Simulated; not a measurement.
# Fe2Cr4O8, r2SCAN: a self-consistent calculation at fixed positions

Program: an electronic-structure code (development build), plane waves with its own PAW datasets. The cell is a slab in vacuum. It was generated, and needn't be a real material.

## Input

Lengths are in Å, energies in eV and positions fractional. Keys for the starting density, mixing and convergence are left out.

```yaml
crystal:
  lattice:
    - [5.9821, 0.0, 0.0]
    - [3.019241, 4.987506, 0.0]
    - [0.0, 0.0, 16.499628]
  atoms:
    - { symbol: Fe, position: [0.290608, 0.310788, 0.151599] }
    - { symbol: Fe, position: [0.949429, 0.967809, 0.081875] }
    - { symbol: Cr, position: [0.791611, 0.827832, 0.262556] }
    - { symbol: Cr, position: [0.295062, 0.827499, 0.262454] }
    - { symbol: Cr, position: [0.62453, 0.631591, 0.112007] }
    - { symbol: Cr, position: [0.811815, 0.307627, 0.270288] }
    - { symbol: O, position: [0.494285, 0.507871, 0.192739] }
    - { symbol: O, position: [0.33965, 0.781032, 0.040485] }
    - { symbol: O, position: [0.300659, 0.298363, 0.032049] }
    - { symbol: O, position: [0.779463, 0.325711, 0.038975] }
    - { symbol: O, position: [0.939118, 0.48988, 0.193329] }
    - { symbol: O, position: [0.776606, 0.781579, 0.042196] }
    - { symbol: O, position: [0.474547, 0.948241, 0.201236] }
    - { symbol: O, position: [0.962479, 0.974215, 0.205249] }
kpoints:
  mp_grid: { grid: [4, 4, 1], shift: [0.0, 0.0, 0.0] }
magnetization:
  spin_polarized: false
scf:
  occupations: { method: fermi_dirac, width: 0.0256 }
  lower_state_search: "off"
hamiltonian:
  pseudopotentials: { kind: paw }
  xc: r2scan
basis:
  ecutwfc: 500
```

## Result

- Free energy: -27030.3604 eV per cell, -1930.7400 eV per atom (its zero depends on the PAW datasets)
- Energy extrapolated to zero smearing: -27030.3430 eV per cell
- Valence electrons: 136
- k-points at the start of the run: 10
- Spin: not polarised

Electrons near each atom are the smooth valence density's integral over a sphere (radii in Å: Fe 1.40, Cr 1.40, O 0.95). The spheres may overlap, only waves up to 11 Å⁻¹ are summed, and the values aren't ionic charges.

| Atom | Electrons |
|---|---|
| Fe 1 | 15.64 |
| Fe 2 | 15.57 |
| Cr 3 | 13.58 |
| Cr 4 | 13.69 |
| Cr 5 | 14.20 |
| Cr 6 | 13.30 |
| O 7 | 5.72 |
| O 8 | 5.45 |
| O 9 | 5.28 |
| O 10 | 5.48 |
| O 11 | 5.70 |
| O 12 | 5.48 |
| O 13 | 5.75 |
| O 14 | 5.74 |

Long-wave Fourier components of the smooth valence density, as its integral over the cell times exp(-iG·r), in electrons:

| h k l | d, Å | Re | Im |
|---|---|---|---|
| 0 0 1 | 16.500 | 60.3 | -98.5 |
| 0 0 2 | 8.250 | -31.1 | -57.2 |
| 0 0 3 | 5.500 | -10.8 | 4.21 |
| 1 1 0 | 5.143 | 8.33 | -9.77 |
| 1 0 0 | 5.117 | 2.29 | 13.4 |
| 0 1 0 | 4.987 | 4.90 | 11.4 |
| 1 1 1 | 4.910 | -7.49 | -5.48 |
| 1 1 -1 | 4.910 | 10.3 | 5.42 |
| 1 0 1 | 4.888 | 9.57 | 0.99 |
| 1 0 -1 | 4.888 | -10.4 | 3.82 |
| 0 1 1 | 4.774 | 8.72 | -1.19 |
| 0 1 -1 | 4.774 | -9.43 | 6.10 |
| 1 1 2 | 4.364 | 0.77 | 9.84 |
| 1 1 -2 | 4.364 | -1.53 | 4.37 |

This state isn't known to be the ground state.
